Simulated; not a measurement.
# Ge2Ag4Li2In3Se3, a composed functional: a self-consistent calculation at fixed positions

Program: an electronic-structure code (development build), plane waves with its own PAW datasets. The cell is a stack of two films. It was generated, and needn't be a real material.

## Input

Lengths are in Å, energies in eV and positions fractional. Keys for the starting density, mixing and convergence are left out.

```yaml
crystal:
  lattice:
    - [4.424819, 0.025204, 0.146718]
    - [-2.190582, 4.052206, -0.040204]
    - [0.635555, 0.165839, 19.093288]
  atoms:
    - { symbol: Ge, position: [0.220783, 0.686487, 0.015874] }
    - { symbol: Ge, position: [0.711368, 0.589932, 0.225867] }
    - { symbol: Ag, position: [0.631248, 0.454886, 0.076163] }
    - { symbol: Ag, position: [0.825904, 0.103567, 0.25229] }
    - { symbol: Ag, position: [0.220203, 0.788282, 0.143454] }
    - { symbol: Ag, position: [0.525802, 0.466389, 0.33925] }
    - { symbol: Li, position: [0.89588, 0.177686, 0.125556] }
    - { symbol: Li, position: [0.172213, 0.699641, 0.281226] }
    - { symbol: In, position: [0.356324, 0.239565, 0.472139] }
    - { symbol: In, position: [0.635434, 0.94854, 0.658953] }
    - { symbol: In, position: [0.965707, 0.493489, 0.86331] }
    - { symbol: Se, position: [0.600298, 0.827724, 0.524002] }
    - { symbol: Se, position: [0.046355, 0.544228, 0.692615] }
    - { symbol: Se, position: [0.203762, 0.108724, 0.902175] }
kpoints:
  mp_grid: { grid: [5, 5, 1], shift: [0.0, 0.0, 0.5] }
magnetization:
  spin_polarized: false
scf:
  occupations: { method: cold, width: 0.0579 }
  lower_state_search: "off"
hamiltonian:
  pseudopotentials: { kind: paw }
  xc:
    exchange: { pbe: { weight: 1.0, kappa: 1.294, mu: 0.1528 } }
    correlation: pbe
total_charge: 1
basis:
  ecutwfc: 420
```

## Result

- Free energy: -72049.2538 eV per cell, -5146.3753 eV per atom (its zero depends on the PAW datasets)
- Energy extrapolated to zero smearing: -72049.2545 eV per cell
- Valence electrons: 196
- k-points at the start of the run: 13
- Spin: not polarised

Electrons near each atom are the smooth valence density's integral over a sphere (radii in Å: Ge 1.40, Ag 1.40, Li 1.40, In 1.40, Se 1.40). The spheres may overlap, only waves up to 11 Å⁻¹ are summed, and the values aren't ionic charges.

| Atom | Electrons |
|---|---|
| Ge 1 | 12.69 |
| Ge 2 | 13.49 |
| Ag 3 | 18.07 |
| Ag 4 | 18.27 |
| Ag 5 | 18.23 |
| Ag 6 | 18.18 |
| Li 7 | 3.06 |
| Li 8 | 3.13 |
| In 9 | 11.36 |
| In 10 | 11.45 |
| In 11 | 11.33 |
| Se 12 | 14.99 |
| Se 13 | 15.00 |
| Se 14 | 14.88 |

Long-wave Fourier components of the smooth valence density, as its integral over the cell times exp(-iG·r), in electrons:

| h k l | d, Å | Re | Im |
|---|---|---|---|
| 0 0 1 | 19.060 | 16.0 | -33.6 |
| 0 0 2 | 9.530 | -9.13 | -19.1 |
| 0 0 3 | 6.353 | -1.54 | 14.4 |
| 0 0 4 | 4.765 | 0.10 | 4.77 |
| 0 1 0 | 4.064 | -23.3 | 14.5 |
| 0 1 1 | 3.988 | -11.5 | 14.0 |
| 0 1 -1 | 3.962 | -13.7 | -4.63 |
| 1 0 0 | 3.898 | -10.2 | 4.59 |
| 1 0 1 | 3.870 | 44.3 | 2.91 |
| 1 -1 0 | 3.865 | -6.94 | -7.40 |
| 1 -1 1 | 3.825 | -30.1 | -49.8 |
| 0 0 5 | 3.812 | -50.9 | -26.4 |
| 1 0 -1 | 3.770 | 8.00 | -41.9 |
| 0 1 2 | 3.761 | 40.5 | -0.29 |

This state isn't known to be the ground state.
